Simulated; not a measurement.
# P6Pd6Sr3, r2SCAN: a self-consistent calculation at fixed positions

Program: an electronic-structure code (development build), plane waves with its own PAW datasets. The cell is a slab in vacuum. It was generated, and needn't be a real material.

## Input

Lengths are in Å, energies in eV and positions fractional. Keys for the starting density, mixing and convergence are left out.

```yaml
crystal:
  lattice:
    - [5.806565, 0.0, 0.0]
    - [1.687738, 3.887548, 0.0]
    - [0.0, 0.0, 20.876861]
  atoms:
    - { symbol: P, position: [0.327611, 0.390674, 0.049811] }
    - { symbol: P, position: [0.616696, 0.234781, 0.241814] }
    - { symbol: P, position: [0.912786, 0.120612, 0.427968] }
    - { symbol: P, position: [0.909669, 0.524697, 0.088735] }
    - { symbol: P, position: [0.201973, 0.455737, 0.285728] }
    - { symbol: P, position: [0.526253, 0.334226, 0.472171] }
    - { symbol: Pd, position: [0.564135, 0.744744, 0.023242] }
    - { symbol: Pd, position: [0.829656, 0.595645, 0.211265] }
    - { symbol: Pd, position: [0.147147, 0.501983, 0.406167] }
    - { symbol: Pd, position: [0.696658, 0.150142, 0.117665] }
    - { symbol: Pd, position: [0.979888, 0.106309, 0.310661] }
    - { symbol: Pd, position: [0.280615, 0.920358, 0.501082] }
    - { symbol: Sr, position: [0.26666, 0.898312, 0.167974] }
    - { symbol: Sr, position: [0.539885, 0.814007, 0.352026] }
    - { symbol: Sr, position: [0.880072, 0.709913, 0.544861] }
kpoints:
  mp_grid: { grid: [4, 5, 1], shift: [0.5, 0.5, 0.0] }
magnetization:
  spin_polarized: false
scf:
  occupations: { method: fermi_dirac }
  lower_state_search: "off"
hamiltonian:
  pseudopotentials: { kind: paw }
  xc: r2scan
basis:
  ecutwfc: 500
```

## Result

- Free energy: -57144.2752 eV per cell, -3809.6183 eV per atom (its zero depends on the PAW datasets)
- Energy extrapolated to zero smearing: -57144.1588 eV per cell
- Valence electrons: 168
- k-points at the start of the run: 10
- Spin: not polarised

Electrons near each atom are the smooth valence density's integral over a sphere (radii in Å: P 1.39, Pd 1.40, Sr 1.40). The spheres may overlap, only waves up to 11 Å⁻¹ are summed, and the values aren't ionic charges.

| Atom | Electrons |
|---|---|
| P 1 | 4.48 |
| P 2 | 4.73 |
| P 3 | 4.79 |
| P 4 | 4.69 |
| P 5 | 4.73 |
| P 6 | 4.71 |
| Pd 7 | 17.28 |
| Pd 8 | 17.46 |
| Pd 9 | 17.48 |
| Pd 10 | 17.43 |
| Pd 11 | 17.54 |
| Pd 12 | 17.38 |
| Sr 13 | 8.09 |
| Sr 14 | 8.12 |
| Sr 15 | 8.04 |

Long-wave Fourier components of the smooth valence density, as its integral over the cell times exp(-iG·r), in electrons:

| h k l | d, Å | Re | Im |
|---|---|---|---|
| 0 0 1 | 20.877 | -15.8 | -88.7 |
| 0 0 2 | 10.438 | 19.1 | -6.50 |
| 0 0 3 | 6.959 | -11.0 | -19.5 |
| 1 0 0 | 5.326 | 6.39 | 8.09 |
| 0 0 4 | 5.219 | 12.0 | -10.2 |
| 1 0 1 | 5.161 | -13.4 | 19.0 |
| 1 0 -1 | 5.161 | -38.9 | 45.9 |
| 1 0 2 | 4.744 | 2.82 | -1.76 |
| 1 0 -2 | 4.744 | -49.5 | -33.7 |
| 1 0 3 | 4.230 | -11.5 | 15.8 |
| 1 0 -3 | 4.230 | 6.02 | -11.2 |
| 0 0 5 | 4.175 | -3.93 | 1.05 |
| 1 1 0 | 3.986 | -5.63 | -16.2 |
| 1 1 1 | 3.915 | -6.78 | -2.60 |

This state isn't known to be the ground state.
